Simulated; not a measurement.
# Al2LuGe2, r2SCAN: a self-consistent calculation at fixed positions

Program: an electronic-structure code (development build), plane waves with its own PAW datasets. The cell matches entry 1537026 of the Crystallography Open Database, at 1.005 times its volume per atom.

## Input

Lengths are in Å, energies in eV and positions fractional. Keys for the starting density, mixing and convergence are left out.

```yaml
crystal:
  lattice:
    - [4.167364, 0.0, 0.0]
    - [-2.083682, 3.609048, 0.0]
    - [0.0, 0.0, 6.62671]
  atoms:
    - { symbol: Al, position: [0.3333, 0.6667, 0.6415] }
    - { symbol: Al, position: [0.6667, 0.3333, 0.3585] }
    - { symbol: Lu, position: [0.0, 0.0, 0.0] }
    - { symbol: Ge, position: [0.3333, 0.6667, 0.25137] }
    - { symbol: Ge, position: [0.6667, 0.3333, 0.74863] }
kpoints:
  mp_grid: { grid: [5, 5, 3], shift: [0.0, 0.0, 0.0] }
magnetization:
  spin_polarized: false
scf:
  occupations: { method: fermi_dirac }
  lower_state_search: "off"
hamiltonian:
  pseudopotentials: { kind: paw }
  xc: r2scan
basis:
  ecutwfc: 500
```

## Result

- Free energy: -24432.4415 eV per cell, -4886.4883 eV per atom (its zero depends on the PAW datasets)
- Energy extrapolated to zero smearing: -24432.4183 eV per cell
- Valence electrons: 59
- k-points at the start of the run: 24
- Spin: not polarised

Electrons near each atom are the smooth valence density's integral over a sphere (radii in Å: Al 1.40, Lu 1.40, Ge 1.40). The spheres may overlap, only waves up to 11 Å⁻¹ are summed, and the values aren't ionic charges.

| Atom | Electrons |
|---|---|
| Al 1 | 2.20 |
| Al 2 | 2.20 |
| Lu 3 | 22.82 |
| Ge 4 | 13.31 |
| Ge 5 | 13.31 |

Long-wave Fourier components of the smooth valence density, as its integral over the cell times exp(-iG·r), in electrons:

| h k l | d, Å | Re | Im |
|---|---|---|---|
| 0 0 1 | 6.627 | 19.8 | 0.00 |
| 0 1 0 | 3.609 | 7.24 | 0.00 |
| 1 0 0 | 3.609 | 7.24 | 0.00 |
| 1 -1 0 | 3.609 | 7.23 | 0.00 |
| 0 0 2 | 3.313 | -2.84 | 0.00 |
| 0 1 1 | 3.170 | 34.8 | 0.00 |
| 0 1 -1 | 3.170 | 1.53 | 0.00 |
| 1 0 1 | 3.170 | 1.53 | 0.00 |
| 1 0 -1 | 3.170 | 34.8 | 0.00 |
| 1 -1 1 | 3.170 | 34.7 | 0.00 |
| 1 -1 -1 | 3.170 | 1.53 | 0.00 |
| 0 1 2 | 2.441 | 23.3 | 0.00 |
| 0 1 -2 | 2.441 | 23.6 | 0.00 |
| 1 0 2 | 2.441 | 23.6 | 0.00 |

This state isn't known to be the ground state.
